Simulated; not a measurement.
# Sn2Co6, a composed functional: a self-consistent calculation at fixed positions

Program: an electronic-structure code (development build), plane waves with its own PAW datasets. The cell is a known structure type with other elements put in, at an estimated volume. It was generated, and needn't be a real material.

## Input

Lengths are in Å, energies in eV and positions fractional. Keys for the starting density, mixing and convergence are left out.

```yaml
crystal:
  lattice:
    - [4.91922267, 0.0, 0.0]
    - [0.0, 4.91922267, 0.0]
    - [0.0, 0.0, 4.91922267]
  atoms:
    - { symbol: Sn, position: [0.0, 0.0, 0.0] }
    - { symbol: Sn, position: [0.5, 0.5, 0.5] }
    - { symbol: Co, position: [0.25, 0.0, 0.5] }
    - { symbol: Co, position: [0.5, 0.75, 0.0] }
    - { symbol: Co, position: [0.75, 0.0, 0.5] }
    - { symbol: Co, position: [0.5, 0.25, 0.0] }
    - { symbol: Co, position: [0.0, 0.5, 0.75] }
    - { symbol: Co, position: [0.0, 0.5, 0.25] }
kpoints:
  mp_grid: { grid: [2, 2, 2], shift: [0, 0, 0] }
magnetization:
  spin_polarized: false
scf:
  occupations: { method: fermi_dirac, width: 0.0157 }
hamiltonian:
  pseudopotentials: { kind: paw }
  xc:
    exchange: hjs_pbesol
    correlation: pbesol
    exx: { coeff: 0.249, omega: 0.274 }
basis:
  ecutwfc: 420
```

## Result

The hybrid ran on the mesh above. Its free energy and density were then corrected to a 4×4×4 mesh, by adding the change that a PBEsol run showed between the two meshes.

- Free energy: -42541.0829 eV per cell, -5317.6354 eV per atom (its zero depends on the PAW datasets)
- Valence electrons: 130
- k-points at the start of the run: 4
- Spin: not polarised

Electrons near each atom are the smooth valence density's integral over a sphere (radii in Å: Sn 1.40, Co 1.39). The spheres may overlap, only waves up to 11 Å⁻¹ are summed, and the values aren't ionic charges.

| Atom | Electrons |
|---|---|
| Sn 1 | 12.28 |
| Sn 2 | 12.28 |
| Co 3 | 16.51 |
| Co 4 | 16.51 |
| Co 5 | 16.51 |
| Co 6 | 16.51 |
| Co 7 | 16.51 |
| Co 8 | 16.51 |

Long-wave Fourier components of the smooth valence density, as its integral over the cell times exp(-iG·r), in electrons:

| h k l | d, Å | Re | Im |
|---|---|---|---|
| 0 1 1 | 3.478 | -8.87 | 0.00 |
| 0 1 -1 | 3.478 | -8.87 | 0.00 |
| 1 0 1 | 3.478 | -8.87 | 0.00 |
| 1 0 -1 | 3.478 | -8.87 | 0.00 |
| 1 1 0 | 3.478 | -8.87 | 0.00 |
| 1 -1 0 | 3.478 | -8.87 | 0.00 |
| 0 0 2 | 2.460 | 36.1 | 0.00 |
| 0 2 0 | 2.460 | 36.1 | 0.00 |
| 2 0 0 | 2.460 | 36.1 | 0.00 |
| 0 1 2 | 2.200 | 41.4 | 0.00 |
| 0 1 -2 | 2.200 | 41.4 | 0.00 |
| 0 2 1 | 2.200 | -41.4 | 0.00 |
| 0 2 -1 | 2.200 | -41.4 | 0.00 |
| 1 0 2 | 2.200 | -41.4 | 0.00 |

This state isn't known to be the ground state.
